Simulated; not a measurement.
# Ga4CaBaO8, PBE: a self-consistent calculation at fixed positions

Program: an electronic-structure code (development build), plane waves with its own PAW datasets. The cell is a slab in vacuum. It was generated, and needn't be a real material.

## Input

Lengths are in Å, energies in eV and positions fractional. Keys for the starting density, mixing and convergence are left out.

```yaml
crystal:
  lattice:
    - [6.742267, 0.0, 0.0]
    - [-2.046306, -6.225053, 0.0]
    - [0.0, 0.0, 20.81677962]
  atoms:
    - { symbol: Ga, position: [0.252984, 0.315586, 0.56167088] }
    - { symbol: Ga, position: [0.424347, 0.974282, 0.48834865] }
    - { symbol: Ga, position: [0.689352, 0.742236, 0.56019341] }
    - { symbol: Ga, position: [0.022611, 0.557799, 0.49077277] }
    - { symbol: Ca, position: [0.473716, 0.543722, 0.41547368] }
    - { symbol: Ba, position: [0.987436, 0.039633, 0.42999013] }
    - { symbol: O, position: [0.332789, 0.236049, 0.48000274] }
    - { symbol: O, position: [0.503547, 0.89439, 0.40832445] }
    - { symbol: O, position: [0.766052, 0.621159, 0.49184066] }
    - { symbol: O, position: [0.103596, 0.501602, 0.41104255] }
    - { symbol: O, position: [0.178221, 0.80491, 0.50690551] }
    - { symbol: O, position: [0.469863, 0.581037, 0.59167555] }
    - { symbol: O, position: [0.995817, 0.369691, 0.55436837] }
    - { symbol: O, position: [0.635394, 0.003267, 0.54766765] }
kpoints:
  mp_grid: { grid: [3, 3, 1], shift: [0.0, 0.0, 0.0] }
magnetization:
  spin_polarized: false
scf:
  occupations: { method: cold, width: 0.0291 }
  lower_state_search: "off"
hamiltonian:
  pseudopotentials: { kind: paw }
  xc: pbe
efield:
  axis: 3
  dipole_correction: true
basis:
  ecutwfc: 420
```

## Result

- Free energy: -27439.7893 eV per cell, -1959.9849 eV per atom (its zero depends on the PAW datasets)
- Energy extrapolated to zero smearing: -27439.7893 eV per cell
- Valence electrons: 120
- k-points at the start of the run: 5
- Spin: not polarised

Electrons near each atom are the smooth valence density's integral over a sphere (radii in Å: Ga 1.40, Ca 1.40, Ba 1.40, O 0.95). The spheres may overlap, only waves up to 11 Å⁻¹ are summed, and the values aren't ionic charges.

| Atom | Electrons |
|---|---|
| Ga 1 | 12.36 |
| Ga 2 | 13.40 |
| Ga 3 | 13.47 |
| Ga 4 | 14.07 |
| Ca 5 | 8.48 |
| Ba 6 | 7.34 |
| O 7 | 5.69 |
| O 8 | 5.60 |
| O 9 | 5.74 |
| O 10 | 5.61 |
| O 11 | 5.91 |
| O 12 | 5.72 |
| O 13 | 5.66 |
| O 14 | 5.64 |

Long-wave Fourier components of the smooth valence density, as the integral over the cell of the density times exp(-iG·r), in electrons:

| h k l | d, Å | Re | Im |
|---|---|---|---|
| 0 0 1 | 20.817 | -111 | -1.32 |
| 0 0 2 | 10.408 | 87.3 | 0.90 |
| 0 0 3 | 6.939 | -55.7 | 1.91 |
| 1 0 0 | 6.405 | -8.87 | -13.0 |
| 0 1 0 | 6.225 | -11.6 | 13.3 |
| 1 0 1 | 6.122 | 3.84 | 10.4 |
| 1 0 -1 | 6.122 | 10.4 | 13.9 |
| 0 1 1 | 5.964 | 11.5 | -15.0 |
| 0 1 -1 | 5.964 | 8.16 | -9.44 |
| 1 0 2 | 5.455 | 3.36 | -6.82 |
| 1 0 -2 | 5.455 | -8.26 | -12.8 |
| 1 -1 0 | 5.383 | 3.71 | 14.9 |
| 0 1 2 | 5.343 | -8.10 | 14.2 |
| 0 1 -2 | 5.343 | -2.37 | 4.80 |

This state isn't known to be the ground state.
